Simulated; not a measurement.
# O10Sr2CsTa3, r2SCAN: a self-consistent calculation at fixed positions

Program: an electronic-structure code (development build), plane waves with its own PAW datasets. The cell matches entry 1526809 of the Crystallography Open Database, at 1.034 times its volume per atom.

## Input

Lengths are in Å, energies in eV and positions fractional. Keys for the starting density, mixing and convergence are left out.

```yaml
crystal:
  lattice:
    - [3.94238218, 0.0, 0.0]
    - [0.0, 3.94238218, 0.0]
    - [0.0, 0.0, 15.70876001]
  atoms:
    - { symbol: O, position: [0.0, 0.5, 0.257] }
    - { symbol: O, position: [0.5, 0.0, 0.257] }
    - { symbol: O, position: [0.0, 0.5, 0.743] }
    - { symbol: O, position: [0.5, 0.0, 0.743] }
    - { symbol: Sr, position: [0.5, 0.5, 0.1442] }
    - { symbol: Sr, position: [0.5, 0.5, 0.8558] }
    - { symbol: O, position: [0.0, 0.0, 0.396] }
    - { symbol: O, position: [0.0, 0.0, 0.604] }
    - { symbol: Cs, position: [0.5, 0.5, 0.5] }
    - { symbol: Ta, position: [0.0, 0.0, 0.2832] }
    - { symbol: Ta, position: [0.0, 0.0, 0.7168] }
    - { symbol: O, position: [0.0, 0.0, 0.128] }
    - { symbol: O, position: [0.0, 0.0, 0.872] }
    - { symbol: O, position: [0.0, 0.5, 0.0] }
    - { symbol: O, position: [0.5, 0.0, 0.0] }
    - { symbol: Ta, position: [0.0, 0.0, 0.0] }
kpoints:
  mp_grid: { grid: [5, 5, 2], shift: [0.5, 0.5, 0.0] }
magnetization:
  spin_polarized: false
scf:
  occupations: { method: gaussian, width: 0.0334 }
  lower_state_search: "off"
hamiltonian:
  pseudopotentials: { kind: paw }
  xc: r2scan
basis:
  ecutwfc: 500
```

## Result

- Free energy: -48339.9378 eV per cell, -3021.2461 eV per atom (its zero depends on the PAW datasets)
- Energy extrapolated to zero smearing: -48339.9378 eV per cell
- Valence electrons: 128
- k-points at the start of the run: 12
- Spin: not polarised

Electrons near each atom are the smooth valence density's integral over a sphere (radii in Å: O 0.95, Sr 1.40, Cs 1.40, Ta 1.40). The spheres may overlap, only waves up to 11 Å⁻¹ are summed, and the values aren't ionic charges.

| Atom | Electrons |
|---|---|
| O 1 | 5.82 |
| O 2 | 5.82 |
| O 3 | 5.82 |
| O 4 | 5.82 |
| Sr 5 | 8.02 |
| Sr 6 | 8.02 |
| O 7 | 5.76 |
| O 8 | 5.76 |
| Cs 9 | 6.68 |
| Ta 10 | 11.94 |
| Ta 11 | 11.94 |
| O 12 | 5.73 |
| O 13 | 5.73 |
| O 14 | 5.85 |
| O 15 | 5.85 |
| Ta 16 | 11.90 |

Long-wave Fourier components of the smooth valence density, as its integral over the cell times exp(-iG·r), in electrons:

| h k l | d, Å | Re | Im |
|---|---|---|---|
| 0 0 1 | 15.709 | 20.3 | 0.00 |
| 0 0 2 | 7.854 | -15.1 | 0.00 |
| 0 0 3 | 5.236 | 11.8 | 0.00 |
| 0 1 0 | 3.942 | 28.8 | 0.00 |
| 1 0 0 | 3.942 | 28.8 | 0.00 |
| 0 0 4 | 3.927 | 24.4 | 0.00 |
| 0 1 1 | 3.824 | 0.81 | 0.00 |
| 0 1 -1 | 3.824 | 0.81 | 0.00 |
| 1 0 1 | 3.824 | 0.81 | 0.00 |
| 1 0 -1 | 3.824 | 0.81 | 0.00 |
| 0 1 2 | 3.523 | -5.25 | 0.00 |
| 0 1 -2 | 3.523 | -5.25 | 0.00 |
| 1 0 2 | 3.523 | -5.25 | 0.00 |
| 1 0 -2 | 3.523 | -5.25 | 0.00 |

This state isn't known to be the ground state.
